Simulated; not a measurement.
# Lu2B6I2, revPBE: a self-consistent calculation at fixed positions

Program: an electronic-structure code (development build), plane waves with its own PAW datasets. The cell is a known structure type with other elements put in, then strained and with its atoms displaced. It was generated, and needn't be a real material.

## Input

Lengths are in Å, energies in eV and positions fractional. Keys for the starting density, mixing and convergence are left out.

```yaml
crystal:
  lattice:
    - [5.728696, -0.001455, -0.00164]
    - [-2.865608, 4.961218, 0.000753]
    - [-0.001644, -7.8e-05, 5.740045]
  atoms:
    - { symbol: Lu, position: [0.345137, 0.654675, 0.233037] }
    - { symbol: Lu, position: [0.670081, 0.343164, 0.765493] }
    - { symbol: B, position: [0.77119, 0.547299, 0.283386] }
    - { symbol: B, position: [0.232118, 0.778564, 0.747741] }
    - { symbol: B, position: [0.474376, 0.238774, 0.258603] }
    - { symbol: B, position: [0.228584, 0.454957, 0.777621] }
    - { symbol: B, position: [0.753729, 0.233581, 0.262864] }
    - { symbol: B, position: [0.572684, 0.761848, 0.757261] }
    - { symbol: I, position: [0.027784, 0.017125, 0.987886] }
    - { symbol: I, position: [0.009357, 0.978569, 0.478011] }
kpoints:
  mp_grid: { grid: [4, 4, 3], shift: [0.0, 0.0, 0.0] }
magnetization:
  spin_polarized: false
scf:
  occupations: { method: fermi_dirac, width: 0.0298 }
  lower_state_search: "off"
hamiltonian:
  pseudopotentials: { kind: paw }
  xc: revpbe
basis:
  ecutwfc: 420
```

## Result

- Free energy: -45451.8433 eV per cell, -4545.1843 eV per atom (its zero depends on the PAW datasets)
- Energy extrapolated to zero smearing: -45451.8405 eV per cell
- Valence electrons: 102
- k-points at the start of the run: 26
- Spin: not polarised

Electrons near each atom are the smooth valence density's integral over a sphere (radii in Å: Lu 1.40, B 1.15, I 1.40). The spheres may overlap, only waves up to 11 Å⁻¹ are summed, and the values aren't ionic charges.

| Atom | Electrons |
|---|---|
| Lu 1 | 22.65 |
| Lu 2 | 22.67 |
| B 3 | 2.86 |
| B 4 | 2.61 |
| B 5 | 2.98 |
| B 6 | 2.69 |
| B 7 | 2.91 |
| B 8 | 2.59 |
| I 9 | 15.11 |
| I 10 | 15.11 |

Long-wave Fourier components of the smooth valence density, as its integral over the cell times exp(-iG·r), in electrons:

| h k l | d, Å | Re | Im |
|---|---|---|---|
| 0 0 1 | 5.740 | 4.25 | -0.87 |
| 1 -1 0 | 4.962 | 6.72 | -3.07 |
| 0 1 0 | 4.960 | -0.03 | 0.16 |
| 1 0 0 | 4.960 | 1.50 | -1.40 |
| 1 -1 -1 | 3.755 | -29.2 | 4.58 |
| 1 0 -1 | 3.754 | 24.1 | -3.33 |
| 0 1 -1 | 3.753 | -27.7 | -2.19 |
| 0 1 1 | 3.753 | 23.6 | -2.97 |
| 1 -1 1 | 3.753 | 26.9 | 0.54 |
| 1 0 1 | 3.752 | -28.3 | -1.01 |
| 0 0 2 | 2.870 | -21.4 | 5.11 |
| 1 -2 0 | 2.865 | 52.0 | -5.27 |
| 2 -1 0 | 2.864 | 52.1 | -7.75 |
| 1 1 0 | 2.863 | 52.6 | -3.11 |

This state isn't known to be the ground state.
